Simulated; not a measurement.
# Bi2Cl2, ωPBEh: a self-consistent calculation at fixed positions

Program: an electronic-structure code (development build), plane waves with its own PAW datasets. The cell is a known structure type with other elements put in, then strained and with its atoms displaced. It was generated, and needn't be a real material.

## Input

Lengths are in Å, energies in eV and positions fractional. Keys for the starting density, mixing and convergence are left out.

```yaml
crystal:
  lattice:
    - [4.046165, -0.007054, -0.010436]
    - [-2.029191, 3.528493, 0.008475]
    - [-2.048519, 1.186946, 9.086773]
  atoms:
    - { symbol: Bi, position: [0.2529, 0.807699, 0.65981] }
    - { symbol: Bi, position: [0.886882, 0.273381, 0.352026] }
    - { symbol: Cl, position: [0.39076, 0.569745, 0.158691] }
    - { symbol: Cl, position: [0.579947, 0.380412, 0.842344] }
kpoints:
  mp_grid: { grid: [4, 4, 1], shift: [0, 0, 0] }
magnetization:
  spin_polarized: false
scf:
  occupations: { method: fermi_dirac }
hamiltonian:
  pseudopotentials: { kind: paw }
  xc: wpbeh
basis:
  ecutwfc: 420
```

## Result

The hybrid ran on the mesh above. Its free energy and density were then corrected to a 5×5×2 mesh, by adding the change that a PBE run showed between the two meshes.

- Free energy: -26938.0815 eV per cell, -6734.5204 eV per atom (its zero depends on the PAW datasets)
- Valence electrons: 44
- k-points at the start of the run: 10
- Spin: not polarised

Electrons near each atom are the smooth valence density's integral over a sphere (radii in Å: Bi 1.40, Cl 1.28). The spheres may overlap, only waves up to 11 Å⁻¹ are summed, and the values aren't ionic charges.

| Atom | Electrons |
|---|---|
| Bi 1 | 12.54 |
| Bi 2 | 12.56 |
| Cl 3 | 6.18 |
| Cl 4 | 6.19 |

Long-wave Fourier components of the smooth valence density, as its integral over the cell times exp(-iG·r), in electrons:

| h k l | d, Å | Re | Im |
|---|---|---|---|
| 0 0 1 | 9.080 | -8.42 | 0.54 |
| 0 0 2 | 4.540 | -11.7 | 0.57 |
| 0 1 0 | 3.495 | -5.01 | -1.58 |
| 1 -1 -1 | 3.488 | -3.47 | 0.08 |
| 1 0 0 | 3.474 | -0.24 | -3.76 |
| 0 1 1 | 3.414 | -14.7 | 4.41 |
| 1 -1 0 | 3.399 | -11.9 | 2.58 |
| 1 0 -1 | 3.396 | -15.8 | 6.72 |
| 1 -1 -2 | 3.130 | 5.14 | -0.96 |
| 0 1 -1 | 3.128 | 5.26 | -3.76 |
| 1 0 1 | 3.111 | 0.68 | -4.47 |
| 0 0 3 | 3.027 | 8.18 | -1.64 |
| 0 1 2 | 2.962 | 18.7 | -3.57 |
| 1 0 -2 | 2.952 | 16.1 | -3.36 |

This state isn't known to be the ground state.
